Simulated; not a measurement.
# SnCoS4Cr2, PBEsol: a self-consistent calculation at fixed positions

Program: an electronic-structure code (development build), plane waves with its own PAW datasets. The cell is a known structure type with other elements put in, at an estimated volume. It was generated, and needn't be a real material.

## Input

Lengths are in Å, energies in eV and positions fractional. Keys for the starting density, mixing and convergence are left out.

```yaml
crystal:
  lattice:
    - [0.0, 5.38006044, 0.0]
    - [5.38006044, 0.0, 0.0]
    - [2.69003022, 2.69003022, -5.37896301]
  atoms:
    - { symbol: Sn, position: [0.5, 0.5, 0.0] }
    - { symbol: Co, position: [0.0, 0.0, 0.0], spin: 3, spin_axis: [0.31707, 0.70534, -0.63401] }
    - { symbol: S, position: [0.3753, 0.3753, 0.7336] }
    - { symbol: S, position: [0.6247, 0.1089, 0.2664] }
    - { symbol: S, position: [0.8911, 0.8911, 0.7336] }
    - { symbol: S, position: [0.1089, 0.6247, 0.2664] }
    - { symbol: Cr, position: [0.75, 0.25, 0.5], spin: 3, spin_axis: [-0.44504, 0.09995, 0.88991] }
    - { symbol: Cr, position: [0.25, 0.75, 0.5], spin: 3, spin_axis: [0.31707, 0.70534, -0.63401] }
kpoints:
  mp_grid: { grid: [4, 4, 4], shift: [0.0, 0.0, 0.5] }
magnetization:
  noncollinear: true
  spin_orbit: false
scf:
  occupations: { method: fermi_dirac, width: 0.1311 }
hamiltonian:
  pseudopotentials: { kind: paw }
  xc: pbesol
basis:
  ecutwfc: 420
```

## Result

- Free energy: -21282.1910 eV per cell, -2660.2739 eV per atom (its zero depends on the PAW datasets)
- Energy extrapolated to zero smearing: -21282.0178 eV per cell
- Valence electrons: 83
- k-points at the start of the run: 12
- Spin: spinor wavefunctions
- Total spin moment of the cell: about (-0.8, 1.9, 1.5) μB

Electrons near each atom are the smooth valence density's integral over a sphere (radii in Å: Sn 1.40, Co 1.39, S 1.32, Cr 1.40). The spheres may overlap, only waves up to 11 Å⁻¹ are summed, and the values aren't ionic charges. The spin moments are the program's own, under a smooth weight round each atom that overlaps its neighbours', so an atom can show some of a neighbour's spin and they needn't add up to the total.

| Atom | Electrons | Spin moment (x, y, z), μB |
|---|---|---|
| Sn 1 | 12.42 | -0.01, 0.01, 0.01 |
| Co 2 | 16.55 | 0.47, -1.15, -0.94 |
| S 3 | 5.56 | -0.01, 0.01, 0.01 |
| S 4 | 5.56 | -0.01, 0.01, 0.01 |
| S 5 | 5.56 | -0.01, 0.01, 0.01 |
| S 6 | 5.56 | -0.01, 0.01, 0.01 |
| Cr 7 | 13.59 | -1.23, -0.15, 2.45 |
| Cr 8 | 13.59 | 0.17, 2.72, -0.33 |

Long-wave Fourier components of the smooth valence density, as its integral over the cell times exp(-iG·r), in electrons:

| h k l | d, Å | Re | Im |
|---|---|---|---|
| 0 0 1 | 5.379 | 0.52 | 0.00 |
| 0 1 0 | 4.812 | 4.62 | 0.00 |
| 0 1 1 | 4.812 | 4.62 | 0.00 |
| 1 0 0 | 4.812 | 4.62 | 0.00 |
| 1 0 1 | 4.812 | 4.62 | 0.00 |
| 1 1 1 | 3.804 | 2.15 | 0.00 |
| 1 -1 0 | 3.804 | 2.15 | 0.00 |
| 1 1 0 | 3.106 | 40.3 | 11.0 |
| 1 1 2 | 3.106 | 40.3 | -11.0 |
| 1 -1 1 | 3.106 | 40.3 | 11.0 |
| 1 -1 -1 | 3.106 | 40.3 | -11.0 |
| 0 1 2 | 2.984 | 4.08 | 0.00 |
| 0 1 -1 | 2.984 | 4.08 | 0.00 |
| 1 0 2 | 2.984 | 4.08 | 0.00 |

This state isn't known to be the ground state.
